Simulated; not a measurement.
# Ce3Pd9B3, a composed functional: a self-consistent calculation at fixed positions

Program: an electronic-structure code (development build), plane waves with its own PAW datasets. The cell is a slab in vacuum. It was generated, and needn't be a real material.

## Input

Lengths are in Å, energies in eV and positions fractional. Keys for the starting density, mixing and convergence are left out.

```yaml
crystal:
  lattice:
    - [4.243723, 0.0, 0.0]
    - [0.075385, 4.129884, 0.0]
    - [0.0, 0.0, 27.71324945]
  atoms:
    - { symbol: Ce, position: [0.001567, 0.996946, 0.3067125] }
    - { symbol: Ce, position: [0.969664, 0.993934, 0.46176826] }
    - { symbol: Ce, position: [0.94605, 0.97123, 0.61480286] }
    - { symbol: Pd, position: [0.499352, 0.99454, 0.38048574] }
    - { symbol: Pd, position: [0.463675, 0.982681, 0.53635999] }
    - { symbol: Pd, position: [0.43575, 0.979085, 0.69227785] }
    - { symbol: Pd, position: [0.50069, 0.480227, 0.3080256] }
    - { symbol: Pd, position: [0.472467, 0.493283, 0.46046815] }
    - { symbol: Pd, position: [0.448145, 0.471578, 0.61510446] }
    - { symbol: Pd, position: [0.996568, 0.492892, 0.38221829] }
    - { symbol: Pd, position: [0.954822, 0.474583, 0.53913653] }
    - { symbol: Pd, position: [0.935781, 0.501526, 0.69194377] }
    - { symbol: B, position: [0.466838, 0.486581, 0.38331239] }
    - { symbol: B, position: [0.469716, 0.490784, 0.53682027] }
    - { symbol: B, position: [0.45666, 0.491484, 0.6932875] }
kpoints:
  mp_grid: { grid: [4, 4, 1], shift: [0.5, 0.0, 0.0] }
magnetization:
  spin_polarized: false
scf:
  occupations: { method: fermi_dirac }
  lower_state_search: "off"
hamiltonian:
  pseudopotentials: { kind: paw }
  xc: { exchange: { rpw86: 0.74, b88: 0.26 }, correlation: pbe }
efield:
  axis: 3
  dipole_correction: true
basis:
  ecutwfc: 420
```

## Result

- Free energy: -83448.2856 eV per cell, -5563.2190 eV per atom (its zero depends on the PAW datasets)
- Energy extrapolated to zero smearing: -83447.8899 eV per cell
- Valence electrons: 207
- k-points at the start of the run: 8
- Spin: not polarised

Electrons near each atom are the smooth valence density's integral over a sphere (radii in Å: Ce 1.40, Pd 1.40, B 1.15). The spheres may overlap, only waves up to 11 Å⁻¹ are summed, and the values aren't ionic charges.

| Atom | Electrons |
|---|---|
| Ce 1 | 9.40 |
| Ce 2 | 9.45 |
| Ce 3 | 9.45 |
| Pd 4 | 17.68 |
| Pd 5 | 17.70 |
| Pd 6 | 17.47 |
| Pd 7 | 17.47 |
| Pd 8 | 17.62 |
| Pd 9 | 17.57 |
| Pd 10 | 17.65 |
| Pd 11 | 17.65 |
| Pd 12 | 17.42 |
| B 13 | 3.37 |
| B 14 | 3.32 |
| B 15 | 3.10 |

Long-wave Fourier components of the smooth valence density, as its integral over the cell times exp(-iG·r), in electrons:

| h k l | d, Å | Re | Im |
|---|---|---|---|
| 0 0 1 | 27.713 | -142 | 3.70 |
| 0 0 2 | 13.857 | 16.0 | -0.58 |
| 0 0 3 | 9.238 | 47.0 | -4.88 |
| 0 0 4 | 6.928 | -17.7 | 1.37 |
| 0 0 5 | 5.543 | -27.5 | 13.3 |
| 0 0 6 | 4.619 | 21.9 | -26.2 |
| 1 0 0 | 4.243 | -27.4 | -3.63 |
| 1 0 1 | 4.194 | 20.1 | 6.20 |
| 1 0 -1 | 4.194 | 17.4 | -0.88 |
| 0 1 0 | 4.130 | -27.4 | -2.47 |
| 0 1 1 | 4.085 | 16.3 | 4.73 |
| 0 1 -1 | 4.085 | 21.4 | -0.34 |
| 1 0 2 | 4.057 | -3.63 | -2.39 |
| 1 0 -2 | 4.057 | -0.65 | 1.24 |

This state isn't known to be the ground state.
